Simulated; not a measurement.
# S8Mn2Yb4, PBE: a self-consistent calculation at fixed positions

Program: an electronic-structure code (development build), plane waves with its own PAW datasets. The cell matches entry 1536474 of the Crystallography Open Database, at 1.013 times its volume per atom.

## Input

Lengths are in Å, energies in eV and positions fractional. Keys for the starting density, mixing and convergence are left out.

```yaml
crystal:
  lattice:
    - [0.0, 5.498183, 5.498183]
    - [5.498183, 0.0, 5.498183]
    - [5.498183, 5.498183, 0.0]
  atoms:
    - { symbol: S, position: [0.375, 0.375, 0.375] }
    - { symbol: S, position: [0.375, 0.875, 0.875] }
    - { symbol: S, position: [0.375, 0.375, 0.875] }
    - { symbol: S, position: [0.875, 0.375, 0.875] }
    - { symbol: S, position: [0.875, 0.375, 0.375] }
    - { symbol: S, position: [0.875, 0.875, 0.875] }
    - { symbol: S, position: [0.375, 0.875, 0.375] }
    - { symbol: S, position: [0.875, 0.875, 0.375] }
    - { symbol: Mn, position: [0.0, 0.0, 0.0] }
    - { symbol: Mn, position: [0.25, 0.25, 0.25] }
    - { symbol: Yb, position: [0.625, 0.625, 0.625] }
    - { symbol: Yb, position: [0.125, 0.625, 0.625] }
    - { symbol: Yb, position: [0.625, 0.625, 0.125] }
    - { symbol: Yb, position: [0.625, 0.125, 0.625] }
kpoints:
  mp_grid: { grid: [3, 3, 3], shift: [0.0, 0.0, 0.0] }
magnetization:
  spin_polarized: false
scf:
  occupations: { method: fermi_dirac }
  lower_state_search: "off"
hamiltonian:
  pseudopotentials: { kind: paw }
  xc: pbe
basis:
  ecutwfc: 420
```

## Result

- Free energy: -70209.8955 eV per cell, -5014.9925 eV per atom (its zero depends on the PAW datasets)
- Energy extrapolated to zero smearing: -70209.4291 eV per cell
- Valence electrons: 174
- k-points at the start of the run: 4
- Spin: not polarised

Electrons near each atom are the smooth valence density's integral over a sphere (radii in Å: S 1.32, Mn 1.40, Yb 1.40). The spheres may overlap, only waves up to 11 Å⁻¹ are summed, and the values aren't ionic charges.

| Atom | Electrons |
|---|---|
| S 1 | 5.36 |
| S 2 | 5.36 |
| S 3 | 5.36 |
| S 4 | 5.36 |
| S 5 | 5.36 |
| S 6 | 5.36 |
| S 7 | 5.36 |
| S 8 | 5.36 |
| Mn 9 | 14.23 |
| Mn 10 | 14.23 |
| Yb 11 | 22.03 |
| Yb 12 | 22.03 |
| Yb 13 | 22.03 |
| Yb 14 | 22.03 |

Long-wave Fourier components of the smooth valence density, as its integral over the cell times exp(-iG·r), in electrons:

| h k l | d, Å | Re | Im |
|---|---|---|---|
| 0 0 1 | 6.349 | -16.9 | 16.9 |
| 0 1 0 | 6.349 | -16.9 | 16.9 |
| 1 0 0 | 6.349 | -16.9 | 16.9 |
| 1 1 1 | 6.349 | -16.9 | -16.9 |
| 1 2 1 | 3.888 | 23.3 | 0.00 |
| 2 1 1 | 3.888 | 23.3 | 0.00 |
| 0 1 -1 | 3.888 | 23.3 | 0.00 |
| 1 0 -1 | 3.888 | 23.3 | 0.00 |
| 1 1 2 | 3.888 | 23.3 | 0.00 |
| 1 -1 0 | 3.888 | 23.3 | 0.00 |
| 0 1 2 | 3.316 | 35.4 | 35.4 |
| 0 2 1 | 3.316 | 35.4 | 35.4 |
| 1 0 2 | 3.316 | 35.4 | 35.4 |
| 1 1 -1 | 3.316 | 35.4 | -35.4 |

This state isn't known to be the ground state.
